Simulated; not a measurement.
# IrLa2In8, PBE: a self-consistent calculation at fixed positions

Program: an electronic-structure code (development build), plane waves with its own PAW datasets. The cell is strained, with displaced atoms. It was generated, and needn't be a real material.

## Input

Lengths are in Å, energies in eV and positions fractional. Keys for the starting density, mixing and convergence are left out.

```yaml
crystal:
  lattice:
    - [4.715516, -0.003671, -0.00359]
    - [-0.003671, 4.776576, -0.006859]
    - [-0.009392, -0.017944, 12.534095]
  atoms:
    - { symbol: Ir, position: [0.968296, 0.988623, 0.495565] }
    - { symbol: La, position: [0.982239, 0.001253, 0.799012] }
    - { symbol: La, position: [0.986296, 0.99141, 0.195582] }
    - { symbol: In, position: [0.503011, 0.005821, 0.993024] }
    - { symbol: In, position: [0.990538, 0.498224, 0.004973] }
    - { symbol: In, position: [0.998031, 0.503188, 0.615562] }
    - { symbol: In, position: [0.485479, 0.990232, 0.628665] }
    - { symbol: In, position: [0.986806, 0.507891, 0.397189] }
    - { symbol: In, position: [0.499685, 0.99755, 0.37418] }
    - { symbol: In, position: [0.495893, 0.483925, 0.788835] }
    - { symbol: In, position: [0.528862, 0.525446, 0.189013] }
kpoints:
  mp_grid: { grid: [4, 4, 2], shift: [0.5, 0.0, 0.5] }
magnetization:
  spin_polarized: false
scf:
  occupations: { method: fermi_dirac }
  lower_state_search: "off"
hamiltonian:
  pseudopotentials: { kind: paw }
  xc: pbe
basis:
  ecutwfc: 420
```

## Result

- Free energy: -69222.5563 eV per cell, -6292.9597 eV per atom (its zero depends on the PAW datasets)
- Energy extrapolated to zero smearing: -69222.4819 eV per cell
- Valence electrons: 143
- k-points at the start of the run: 16
- Spin: not polarised

Electrons near each atom are the smooth valence density's integral over a sphere (radii in Å: Ir 1.40, La 1.40, In 1.40). The spheres may overlap, only waves up to 11 Å⁻¹ are summed, and the values aren't ionic charges.

| Atom | Electrons |
|---|---|
| Ir 1 | 15.96 |
| La 2 | 8.28 |
| La 3 | 8.26 |
| In 4 | 11.42 |
| In 5 | 11.41 |
| In 6 | 11.55 |
| In 7 | 11.51 |
| In 8 | 11.58 |
| In 9 | 11.51 |
| In 10 | 11.47 |
| In 11 | 11.46 |

Long-wave Fourier components of the smooth valence density, as its integral over the cell times exp(-iG·r), in electrons:

| h k l | d, Å | Re | Im |
|---|---|---|---|
| 0 0 1 | 12.534 | -14.0 | 1.27 |
| 0 0 2 | 6.267 | 9.65 | -2.21 |
| 0 1 0 | 4.777 | 7.64 | 2.91 |
| 1 0 0 | 4.715 | 7.18 | 6.48 |
| 0 1 -1 | 4.468 | -16.3 | -1.49 |
| 0 1 1 | 4.459 | -10.9 | -2.57 |
| 1 0 -1 | 4.416 | -19.2 | 0.11 |
| 1 0 1 | 4.411 | -13.5 | -2.02 |
| 0 0 3 | 4.178 | 3.67 | -5.87 |
| 0 1 -2 | 3.804 | 11.7 | -3.90 |
| 0 1 2 | 3.794 | 15.3 | 4.16 |
| 1 0 -2 | 3.771 | 21.7 | 0.95 |
| 1 0 2 | 3.765 | 21.1 | 2.08 |
| 1 -1 0 | 3.358 | -12.8 | -0.72 |

This state isn't known to be the ground state.
